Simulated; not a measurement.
# GeBrH4, PBE: a self-consistent calculation at fixed positions

Program: an electronic-structure code (development build), plane waves with its own PAW datasets. The cell is a known structure type with other elements put in, then strained and with its atoms displaced. It was generated, and needn't be a real material.

## Input

Lengths are in Å, energies in eV and positions fractional. Keys for the starting density, mixing and convergence are left out.

```yaml
crystal:
  lattice:
    - [4.316677, 0.141479, -0.024048]
    - [0.141479, 4.236176, 0.067533]
    - [-0.024048, 0.067533, 4.175255]
  atoms:
    - { symbol: Ge, position: [0.998823, 0.993263, 0.012081] }
    - { symbol: Br, position: [0.495628, 0.487222, 0.505155] }
    - { symbol: H, position: [0.147701, 0.155151, 0.135638] }
    - { symbol: H, position: [0.158756, 0.850896, 0.862233] }
    - { symbol: H, position: [0.853016, 0.852672, 0.139396] }
    - { symbol: H, position: [0.849733, 0.156271, 0.846608] }
kpoints:
  mp_grid: { grid: [4, 4, 4], shift: [0.5, 0.5, 0.0] }
magnetization:
  spin_polarized: false
scf:
  occupations: { method: fermi_dirac, width: 0.0198 }
  lower_state_search: "off"
hamiltonian:
  pseudopotentials: { kind: paw }
  xc: pbe
basis:
  ecutwfc: 420
```

## Result

- Free energy: -7125.8112 eV per cell, -1187.6352 eV per atom (its zero depends on the PAW datasets)
- Energy extrapolated to zero smearing: -7125.8063 eV per cell
- Valence electrons: 25
- k-points at the start of the run: 32
- Spin: not polarised

Electrons near each atom are the smooth valence density's integral over a sphere (radii in Å: Ge 1.40, Br 1.40, H 0.66). The spheres may overlap, only waves up to 11 Å⁻¹ are summed, and the values aren't ionic charges.

| Atom | Electrons |
|---|---|
| Ge 1 | 15.44 |
| Br 2 | 5.84 |
| H 3 | 1.14 |
| H 4 | 1.15 |
| H 5 | 1.32 |
| H 6 | 1.09 |

Long-wave Fourier components of the smooth valence density, as its integral over the cell times exp(-iG·r), in electrons:

| h k l | d, Å | Re | Im |
|---|---|---|---|
| 1 0 0 | 4.309 | 8.88 | -0.08 |
| 0 1 0 | 4.228 | 8.86 | 0.08 |
| 0 0 1 | 4.173 | 8.99 | -0.67 |
| 1 1 0 | 3.123 | 13.9 | 0.75 |
| 0 1 1 | 3.020 | 13.7 | -0.16 |
| 1 0 -1 | 3.018 | 13.6 | 0.92 |
| 1 0 1 | 2.979 | 13.5 | -0.78 |
| 0 1 -1 | 2.923 | 13.2 | 1.44 |
| 1 -1 0 | 2.922 | 13.2 | -0.45 |
| 1 1 1 | 2.518 | 7.49 | 0.96 |
| 1 1 -1 | 2.483 | 7.32 | -0.55 |
| 1 -1 -1 | 2.430 | 7.38 | 1.70 |
| 1 -1 1 | 2.359 | 7.24 | -2.13 |
| 2 0 0 | 2.155 | 8.21 | 0.20 |

This state isn't known to be the ground state.
